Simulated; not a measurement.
# S2GdK, a composed functional: a self-consistent calculation at fixed positions

Program: an electronic-structure code (development build), plane waves with its own PAW datasets. The cell matches entry 2105801 of the Crystallography Open Database, at 1.028 times its volume per atom.

## Input

Lengths are in Å, energies in eV and positions fractional. Keys for the starting density, mixing and convergence are left out.

```yaml
crystal:
  lattice:
    - [2.054484, 3.558468, 0.0]
    - [-2.054484, 3.558468, 0.0]
    - [0.0, -2.372312, 7.36751]
  atoms:
    - { symbol: S, position: [0.23501, 0.23501, 0.70503] }
    - { symbol: S, position: [0.76499, 0.76499, 0.29497] }
    - { symbol: Gd, position: [0.5, 0.5, 0.5], spin: 7.0 }
    - { symbol: K, position: [0.0, 0.0, 0.0] }
kpoints:
  mp_grid: { grid: [3, 3, 1], shift: [0, 0, 0] }
magnetization:
  spin_polarized: true
scf:
  occupations: { method: gaussian, width: 0.0228 }
hamiltonian:
  pseudopotentials: { kind: paw }
  xc:
    exchange: pbe
    correlation: pbe
    exx: { coeff: 0.493, omega: 0.148 }
basis:
  ecutwfc: 420
```

## Result

The hybrid ran on the mesh above. Its free energy and density were then corrected to a 5×5×3 mesh, by adding the change that a PBE run showed between the two meshes.

- Free energy: -12692.2228 eV per cell, -3173.0557 eV per atom (its zero depends on the PAW datasets)
- Valence electrons: 39
- k-points at the start of the run: 4
- Spin: collinear
- Total spin moment of the cell: about 7.0 μB

Electrons near each atom are the smooth valence density's integral over a sphere (radii in Å: S 1.32, Gd 1.40, K 1.40). The spheres may overlap, only waves up to 11 Å⁻¹ are summed, and the values aren't ionic charges. The spin moments are the program's own, from other spheres that don't overlap.

| Atom | Electrons | Spin moment, μB |
|---|---|---|
| S 1 | 5.42 | -0.04 |
| S 2 | 5.42 | -0.04 |
| Gd 3 | 15.51 | 7.01 |
| K 4 | 7.84 | 0.00 |

Long-wave Fourier components of the smooth valence density, as its integral over the cell times exp(-iG·r), in electrons:

| h k l | d, Å | Re | Im |
|---|---|---|---|
| 0 0 1 | 7.367 | -11.0 | 0.00 |
| 0 0 2 | 3.684 | 11.8 | 0.00 |
| 0 1 0 | 3.513 | -5.20 | 0.00 |
| 1 0 0 | 3.513 | -5.20 | 0.00 |
| 1 1 -1 | 3.513 | -5.20 | 0.00 |
| 0 1 -1 | 3.387 | 10.5 | 0.00 |
| 1 0 -1 | 3.387 | 10.5 | 0.00 |
| 1 1 0 | 3.387 | 10.5 | 0.00 |
| 0 1 1 | 2.992 | 20.4 | 0.00 |
| 1 0 1 | 2.992 | 20.4 | 0.00 |
| 1 1 -2 | 2.992 | 20.4 | 0.00 |
| 0 1 -2 | 2.772 | -2.85 | 0.00 |
| 1 0 -2 | 2.772 | -2.85 | 0.00 |
| 1 1 1 | 2.772 | -2.85 | 0.00 |

This state isn't known to be the ground state.
